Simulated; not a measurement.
# Br4Be2, PBEsol: a self-consistent calculation at fixed positions

Program: an electronic-structure code (development build), plane waves with its own PAW datasets. The cell matches entry 1526850 of the Crystallography Open Database, at 1.006 times its volume per atom.

## Input

Lengths are in Å, energies in eV and positions fractional. Keys for the starting density, mixing and convergence are left out.

```yaml
crystal:
  lattice:
    - [0.0, 0.0, 5.554076]
    - [5.580128, 0.0, 0.0]
    - [2.790064, 5.212895, -2.777038]
  atoms:
    - { symbol: Br, position: [0.11501, 0.09919, 0.23002] }
    - { symbol: Br, position: [0.88499, 0.90081, 0.76998] }
    - { symbol: Br, position: [0.38499, 0.32921, 0.76998] }
    - { symbol: Br, position: [0.61501, 0.67079, 0.23002] }
    - { symbol: Be, position: [0.25, 0.0, 0.0] }
    - { symbol: Be, position: [0.75, 0.0, 0.0] }
kpoints:
  mp_grid: { grid: [4, 4, 4], shift: [0.0, 0.0, 0.0] }
magnetization:
  spin_polarized: false
scf:
  occupations: { method: fermi_dirac }
  lower_state_search: "off"
hamiltonian:
  pseudopotentials: { kind: paw }
  xc: pbesol
basis:
  ecutwfc: 420
```

## Result

- Free energy: -11132.6501 eV per cell, -1855.4417 eV per atom (its zero depends on the PAW datasets)
- Energy extrapolated to zero smearing: -11132.6501 eV per cell
- Valence electrons: 32
- k-points at the start of the run: 18
- Spin: not polarised

Electrons near each atom are the smooth valence density's integral over a sphere (radii in Å: Br 1.40, Be 1.31). The spheres may overlap, only waves up to 11 Å⁻¹ are summed, and the values aren't ionic charges.

| Atom | Electrons |
|---|---|
| Br 1 | 6.16 |
| Br 2 | 6.16 |
| Br 3 | 6.16 |
| Br 4 | 6.16 |
| Be 5 | 2.21 |
| Be 6 | 2.21 |

Long-wave Fourier components of the smooth valence density, as its integral over the cell times exp(-iG·r), in electrons:

| h k l | d, Å | Re | Im |
|---|---|---|---|
| 0 0 1 | 5.213 | 5.12 | 0.00 |
| 0 1 0 | 4.920 | 5.66 | 0.00 |
| 0 1 1 | 4.920 | 5.66 | 0.00 |
| 1 1 1 | 3.141 | -11.9 | 0.00 |
| 1 1 -1 | 3.141 | 11.9 | 0.00 |
| 1 -1 0 | 3.141 | 11.9 | 0.00 |
| 1 -1 -2 | 3.141 | -11.9 | 0.00 |
| 0 1 2 | 2.950 | -0.60 | 0.00 |
| 0 1 -1 | 2.950 | -0.60 | 0.00 |
| 0 2 1 | 2.790 | -7.85 | 0.00 |
| 2 0 -1 | 2.777 | 9.13 | 0.00 |
| 0 0 2 | 2.606 | -7.33 | 0.00 |
| 0 2 0 | 2.460 | -0.43 | 0.00 |
| 0 2 2 | 2.460 | -0.43 | 0.00 |

This state isn't known to be the ground state.
